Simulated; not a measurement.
# Cl2Tm2O2, r2SCAN: a self-consistent calculation at fixed positions

Program: an electronic-structure code (development build), plane waves with its own PAW datasets. The cell is a known structure type with other elements put in, at an estimated volume. It was generated, and needn't be a real material.

## Input

Lengths are in Å, energies in eV and positions fractional. Keys for the starting density, mixing and convergence are left out.

```yaml
crystal:
  lattice:
    - [3.616031, 0.0, 0.0]
    - [0.0, 3.616031, 0.0]
    - [0.0, 0.0, 8.527024]
  atoms:
    - { symbol: Cl, position: [0.0, 0.5, 0.68] }
    - { symbol: Cl, position: [0.5, 0.0, 0.32] }
    - { symbol: Tm, position: [0.0, 0.5, 0.125] }
    - { symbol: Tm, position: [0.5, 0.0, 0.875] }
    - { symbol: O, position: [0.0, 0.0, 0.0] }
    - { symbol: O, position: [0.5, 0.5, 0.0] }
kpoints:
  mp_grid: { grid: [5, 5, 2], shift: [0.5, 0.5, 0.5] }
magnetization:
  spin_polarized: false
scf:
  occupations: { method: fermi_dirac }
  lower_state_search: standard
hamiltonian:
  pseudopotentials: { kind: paw }
  xc: r2scan
basis:
  ecutwfc: 500
```

## Result

- Free energy: -29159.9380 eV per cell, -4859.9897 eV per atom (its zero depends on the PAW datasets)
- Energy extrapolated to zero smearing: -29159.6480 eV per cell
- Valence electrons: 72
- k-points at the start of the run: 6
- Spin: not polarised

Electrons near each atom are the smooth valence density's integral over a sphere (radii in Å: Cl 1.28, Tm 1.40, O 0.95). The spheres may overlap, only waves up to 11 Å⁻¹ are summed, and the values aren't ionic charges.

| Atom | Electrons |
|---|---|
| Cl 1 | 6.22 |
| Cl 2 | 6.22 |
| Tm 3 | 21.19 |
| Tm 4 | 21.19 |
| O 5 | 5.92 |
| O 6 | 5.92 |

Long-wave Fourier components of the smooth valence density, as its integral over the cell times exp(-iG·r), in electrons:

| h k l | d, Å | Re | Im |
|---|---|---|---|
| 0 0 1 | 8.527 | 36.6 | 0.00 |
| 0 0 2 | 4.263 | 4.34 | 0.00 |
| 0 1 1 | 3.329 | 0.00 | 16.0 |
| 0 1 -1 | 3.329 | 0.00 | -16.0 |
| 1 0 1 | 3.329 | 0.00 | -16.0 |
| 1 0 -1 | 3.329 | 0.00 | 16.0 |
| 0 0 3 | 2.842 | -6.54 | 0.00 |
| 0 1 2 | 2.758 | 0.00 | 34.6 |
| 0 1 -2 | 2.758 | 0.00 | -34.6 |
| 1 0 2 | 2.758 | 0.00 | -34.6 |
| 1 0 -2 | 2.758 | 0.00 | 34.6 |
| 1 1 0 | 2.557 | -25.5 | 0.00 |
| 1 -1 0 | 2.557 | -25.5 | 0.00 |
| 1 1 1 | 2.449 | -9.59 | 0.00 |

This state isn't known to be the ground state.
